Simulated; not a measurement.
# Ni2Cr2O8, PBE +U: a self-consistent calculation at fixed positions

Program: an electronic-structure code (development build), plane waves with its own PAW datasets. The cell matches entry 1008105 of the Crystallography Open Database, at 0.980 times its volume per atom.

## Input

Lengths are in Å, energies in eV and positions fractional. Keys for the starting density, mixing and convergence are left out.

```yaml
crystal:
  lattice:
    - [2.72329716, 4.0819662, 0.0]
    - [2.72329716, -4.0819662, 0.0]
    - [0.0, 0.0, -6.08520849]
  atoms:
    - { symbol: Ni, position: [0.0, 0.0, 0.0], spin: -2.0 }
    - { symbol: Ni, position: [0.0, 0.0, 0.5], spin: -2.0 }
    - { symbol: Cr, position: [0.35, 0.65, 0.75], spin: 3.0 }
    - { symbol: Cr, position: [0.65, 0.35, 0.25], spin: 3.0 }
    - { symbol: O, position: [0.239, 0.761, 0.964] }
    - { symbol: O, position: [0.761, 0.239, 0.464] }
    - { symbol: O, position: [0.761, 0.239, 0.036] }
    - { symbol: O, position: [0.239, 0.761, 0.536] }
    - { symbol: O, position: [0.737, 0.799, 0.75] }
    - { symbol: O, position: [0.263, 0.201, 0.25] }
    - { symbol: O, position: [0.799, 0.737, 0.25] }
    - { symbol: O, position: [0.201, 0.263, 0.75] }
kpoints:
  mp_grid: { grid: [4, 4, 3], shift: [0.5, 0.5, 0.0] }
magnetization:
  spin_polarized: true
scf:
  occupations: { method: fermi_dirac }
  lower_state_search: "off"
hamiltonian:
  pseudopotentials: { kind: paw }
  xc: pbe
  hubbard:
    projectors: all-electron-ortho-atomic
    sites:
      - { species: Cr, l: d, u: 6.29, j: 0.64 }
      - { species: Ni, l: d, u: 6.17, j: 0.65 }
basis:
  ecutwfc: 420
```

## Result

- Free energy: -22955.4762 eV per cell, -1912.9564 eV per atom (its zero depends on the PAW datasets)
- Energy extrapolated to zero smearing: -22955.4759 eV per cell
- Valence electrons: 112
- k-points at the start of the run: 12
- Spin: collinear
- Total spin moment of the cell: about -4.0 μB

Electrons near each atom are the smooth valence density's integral over a sphere (radii in Å: Ni 1.38, Cr 1.40, O 0.95). The spheres may overlap, only waves up to 11 Å⁻¹ are summed, and the values aren't ionic charges. The spin moments are the program's own, from other spheres that don't overlap.

| Atom | Electrons | Spin moment, μB |
|---|---|---|
| Ni 1 | 18.00 | -1.62 |
| Ni 2 | 18.00 | -1.62 |
| Cr 3 | 16.58 | -0.32 |
| Cr 4 | 16.58 | -0.32 |
| O 5 | 5.77 | 0.04 |
| O 6 | 5.77 | 0.04 |
| O 7 | 5.77 | 0.04 |
| O 8 | 5.77 | 0.04 |
| O 9 | 5.72 | 0.02 |
| O 10 | 5.72 | 0.02 |
| O 11 | 5.72 | 0.02 |
| O 12 | 5.72 | 0.02 |

Long-wave Fourier components of the smooth valence density, as its integral over the cell times exp(-iG·r), in electrons:

| h k l | d, Å | Re | Im |
|---|---|---|---|
| 0 1 0 | 4.531 | 21.6 | 0.00 |
| 1 0 0 | 4.531 | 21.6 | 0.00 |
| 1 -1 0 | 4.082 | 22.1 | 0.00 |
| 0 1 1 | 3.634 | -20.4 | 0.00 |
| 0 1 -1 | 3.634 | 20.4 | 0.00 |
| 1 0 1 | 3.634 | 20.4 | 0.00 |
| 1 0 -1 | 3.634 | -20.4 | 0.00 |
| 1 -1 1 | 3.390 | -25.3 | 0.00 |
| 1 -1 -1 | 3.390 | 25.3 | 0.00 |
| 0 0 2 | 3.043 | 6.50 | 0.00 |
| 1 1 0 | 2.723 | 42.9 | 0.00 |
| 0 1 2 | 2.526 | 33.4 | 0.00 |
| 0 1 -2 | 2.526 | 33.4 | 0.00 |
| 1 0 2 | 2.526 | 33.4 | 0.00 |

This state isn't known to be the ground state.
